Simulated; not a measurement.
# Br4F12, PBE: a self-consistent calculation at fixed positions

Program: an electronic-structure code (development build), plane waves with its own PAW datasets. The cell is a known structure type with other elements put in, at an estimated volume. It was generated, and needn't be a real material.

## Input

Lengths are in Å, energies in eV and positions fractional. Keys for the starting density, mixing and convergence are left out.

```yaml
crystal:
  lattice:
    - [9.012008, 0.0, 0.0]
    - [0.0, 6.222577, 0.0]
    - [0.0, 0.0, 4.618398]
  atoms:
    - { symbol: Br, position: [0.1582, 0.25, 0.379] }
    - { symbol: Br, position: [0.3418, 0.75, 0.879] }
    - { symbol: Br, position: [0.6582, 0.25, 0.121] }
    - { symbol: Br, position: [0.8418, 0.75, 0.621] }
    - { symbol: F, position: [0.0422, 0.25, 0.101] }
    - { symbol: F, position: [0.4578, 0.75, 0.601] }
    - { symbol: F, position: [0.5422, 0.25, 0.399] }
    - { symbol: F, position: [0.9578, 0.75, 0.899] }
    - { symbol: F, position: [0.1517, 0.5315, 0.3634] }
    - { symbol: F, position: [0.3483, 0.4685, 0.8634] }
    - { symbol: F, position: [0.6517, 0.9685, 0.1366] }
    - { symbol: F, position: [0.8483, 0.0315, 0.6366] }
    - { symbol: F, position: [0.8483, 0.4685, 0.6366] }
    - { symbol: F, position: [0.6517, 0.5315, 0.1366] }
    - { symbol: F, position: [0.3483, 0.0315, 0.8634] }
    - { symbol: F, position: [0.1517, 0.9685, 0.3634] }
kpoints:
  mp_grid: { grid: [2, 3, 4], shift: [0.0, 0.5, 0.5] }
magnetization:
  spin_polarized: false
scf:
  occupations: { method: fermi_dirac }
  lower_state_search: "off"
hamiltonian:
  pseudopotentials: { kind: paw }
  xc: pbe
basis:
  ecutwfc: 420
```

## Result

- Free energy: -20811.7680 eV per cell, -1300.7355 eV per atom (its zero depends on the PAW datasets)
- Energy extrapolated to zero smearing: -20811.7680 eV per cell
- Valence electrons: 112
- k-points at the start of the run: 8
- Spin: not polarised

Electrons near each atom are the smooth valence density's integral over a sphere (radii in Å: Br 1.40, F 0.96). The spheres may overlap, only waves up to 11 Å⁻¹ are summed, and the values aren't ionic charges.

| Atom | Electrons |
|---|---|
| Br 1 | 7.73 |
| Br 2 | 7.73 |
| Br 3 | 7.73 |
| Br 4 | 7.73 |
| F 5 | 6.77 |
| F 6 | 6.77 |
| F 7 | 6.77 |
| F 8 | 6.77 |
| F 9 | 6.75 |
| F 10 | 6.75 |
| F 11 | 6.75 |
| F 12 | 6.75 |
| F 13 | 6.75 |
| F 14 | 6.75 |
| F 15 | 6.75 |
| F 16 | 6.75 |

Long-wave Fourier components of the smooth valence density, as its integral over the cell times exp(-iG·r), in electrons:

| h k l | d, Å | Re | Im |
|---|---|---|---|
| 2 0 0 | 4.506 | -2.03 | 0.00 |
| 1 0 1 | 4.110 | -6.09 | 0.00 |
| 1 0 -1 | 4.110 | -6.09 | 0.00 |
| 0 1 1 | 3.709 | -16.5 | 0.00 |
| 0 1 -1 | 3.709 | 16.5 | 0.00 |
| 2 1 0 | 3.650 | -15.5 | 0.00 |
| 2 -1 0 | 3.650 | 15.5 | 0.00 |
| 1 1 1 | 3.429 | -1.92 | 0.00 |
| 1 1 -1 | 3.429 | -1.92 | 0.00 |
| 1 -1 1 | 3.429 | 1.92 | 0.00 |
| 1 -1 -1 | 3.429 | 1.92 | 0.00 |
| 2 0 1 | 3.225 | -45.5 | 0.00 |
| 2 0 -1 | 3.225 | 45.5 | 0.00 |
| 0 2 0 | 3.111 | 7.76 | 0.00 |

This state isn't known to be the ground state.
